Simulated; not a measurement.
# Re2Sc, BLYP: a self-consistent calculation at fixed positions

Program: an electronic-structure code (development build), plane waves with its own PAW datasets. The cell is a known structure type with other elements put in, at an estimated volume. It was generated, and needn't be a real material.

## Input

Lengths are in Å, energies in eV and positions fractional. Keys for the starting density, mixing and convergence are left out.

```yaml
crystal:
  lattice:
    - [0.0, 2.89519594, 2.89519594]
    - [2.89519594, 0.0, 2.89519594]
    - [2.89519594, 2.89519594, 0.0]
  atoms:
    - { symbol: Re, position: [0.25, 0.25, 0.25] }
    - { symbol: Re, position: [0.75, 0.75, 0.75] }
    - { symbol: Sc, position: [0.0, 0.0, 0.0] }
kpoints:
  mp_grid: { grid: [5, 5, 5], shift: [0.0, 0.0, 0.0] }
magnetization:
  spin_polarized: false
scf:
  occupations: { method: gaussian, width: 0.0118 }
  lower_state_search: "off"
hamiltonian:
  pseudopotentials: { kind: paw }
  xc: blyp
basis:
  ecutwfc: 420
```

## Result

- Free energy: -23922.1835 eV per cell, -7974.0612 eV per atom (its zero depends on the PAW datasets)
- Energy extrapolated to zero smearing: -23922.1830 eV per cell
- Valence electrons: 41
- k-points at the start of the run: 10
- Spin: not polarised

Electrons near each atom are the smooth valence density's integral over a sphere (radii in Å: Re 1.40, Sc 1.40). The spheres may overlap, only waves up to 11 Å⁻¹ are summed, and the values aren't ionic charges.

| Atom | Electrons |
|---|---|
| Re 1 | 13.91 |
| Re 2 | 13.91 |
| Sc 3 | 11.01 |

Long-wave Fourier components of the smooth valence density, as its integral over the cell times exp(-iG·r), in electrons:

| h k l | d, Å | Re | Im |
|---|---|---|---|
| 0 0 1 | 3.343 | 7.08 | 0.00 |
| 0 1 0 | 3.343 | 7.08 | 0.00 |
| 1 0 0 | 3.343 | 7.08 | 0.00 |
| 1 1 1 | 3.343 | 7.08 | 0.00 |
| 0 1 1 | 2.895 | -9.57 | 0.00 |
| 1 0 1 | 2.895 | -9.57 | 0.00 |
| 1 1 0 | 2.895 | -9.57 | 0.00 |
| 0 1 -1 | 2.047 | 13.8 | 0.00 |
| 1 0 -1 | 2.047 | 13.8 | 0.00 |
| 1 1 2 | 2.047 | 13.8 | 0.00 |
| 1 -1 0 | 2.047 | 13.8 | 0.00 |
| 1 2 1 | 2.047 | 13.8 | 0.00 |
| 2 1 1 | 2.047 | 13.8 | 0.00 |
| 0 1 2 | 1.746 | 3.23 | 0.00 |

This state isn't known to be the ground state.
